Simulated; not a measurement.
# Pd2Te2, a composed functional: a self-consistent calculation at fixed positions

Program: an electronic-structure code (development build), plane waves with its own PAW datasets. The cell matches entry 9008909 of the Crystallography Open Database, at 1.048 times its volume per atom.

## Input

Lengths are in Å, energies in eV and positions fractional. Keys for the starting density, mixing and convergence are left out.

```yaml
crystal:
  lattice:
    - [4.21749391, 0.0, 0.0]
    - [-2.10874696, 3.65245272, 0.0]
    - [0.0, 0.0, 5.76123015]
  atoms:
    - { symbol: Pd, position: [0.0, 0.0, 0.0], spin: 1.0 }
    - { symbol: Pd, position: [0.0, 0.0, 0.5], spin: 1.0 }
    - { symbol: Te, position: [0.33333, 0.66667, 0.25], spin: 0.0 }
    - { symbol: Te, position: [0.66666, 0.33333, 0.75], spin: 0.0 }
kpoints:
  mp_grid: { grid: [3, 3, 2], shift: [0, 0, 0] }
magnetization:
  spin_polarized: true
scf:
  occupations: { method: fermi_dirac }
hamiltonian:
  pseudopotentials: { kind: paw }
  xc:
    exchange: pbe
    correlation: pbe
    exx: { coeff: 0.109, omega: 0.329 }
basis:
  ecutwfc: 420
```

## Result

The hybrid ran on the mesh above. Its free energy and density were then corrected to a 5×5×3 mesh, by adding the change that a PBE run showed between the two meshes.

- Free energy: -27913.0722 eV per cell, -6978.2680 eV per atom (its zero depends on the PAW datasets)
- Valence electrons: 68
- k-points at the start of the run: 6
- Spin: collinear, with every site's spin moment under 0.01 μB

Electrons near each atom are the smooth valence density's integral over a sphere (radii in Å: Pd 1.40, Te 1.40). The spheres may overlap, only waves up to 11 Å⁻¹ are summed, and the values aren't ionic charges.

| Atom | Electrons |
|---|---|
| Pd 1 | 17.31 |
| Pd 2 | 17.31 |
| Te 3 | 14.03 |
| Te 4 | 14.03 |

Long-wave Fourier components of the smooth valence density, as its integral over the cell times exp(-iG·r), in electrons:

| h k l | d, Å | Re | Im |
|---|---|---|---|
| 1 -1 0 | 3.652 | 15.8 | 0.00 |
| 0 1 0 | 3.652 | 15.8 | 0.00 |
| 1 0 0 | 3.652 | 15.8 | 0.00 |
| 0 1 1 | 3.085 | 16.5 | 0.00 |
| 0 1 -1 | 3.085 | -16.5 | 0.00 |
| 1 0 1 | 3.085 | -16.5 | 0.00 |
| 1 0 -1 | 3.085 | 16.5 | 0.00 |
| 1 -1 1 | 3.085 | 16.5 | 0.00 |
| 1 -1 -1 | 3.085 | -16.5 | 0.00 |
| 0 0 2 | 2.881 | 4.60 | 0.00 |
| 1 -1 2 | 2.262 | 24.5 | 0.00 |
| 1 -1 -2 | 2.262 | 24.5 | 0.00 |
| 0 1 2 | 2.262 | 24.5 | 0.00 |
| 0 1 -2 | 2.262 | 24.5 | 0.00 |

This state isn't known to be the ground state.
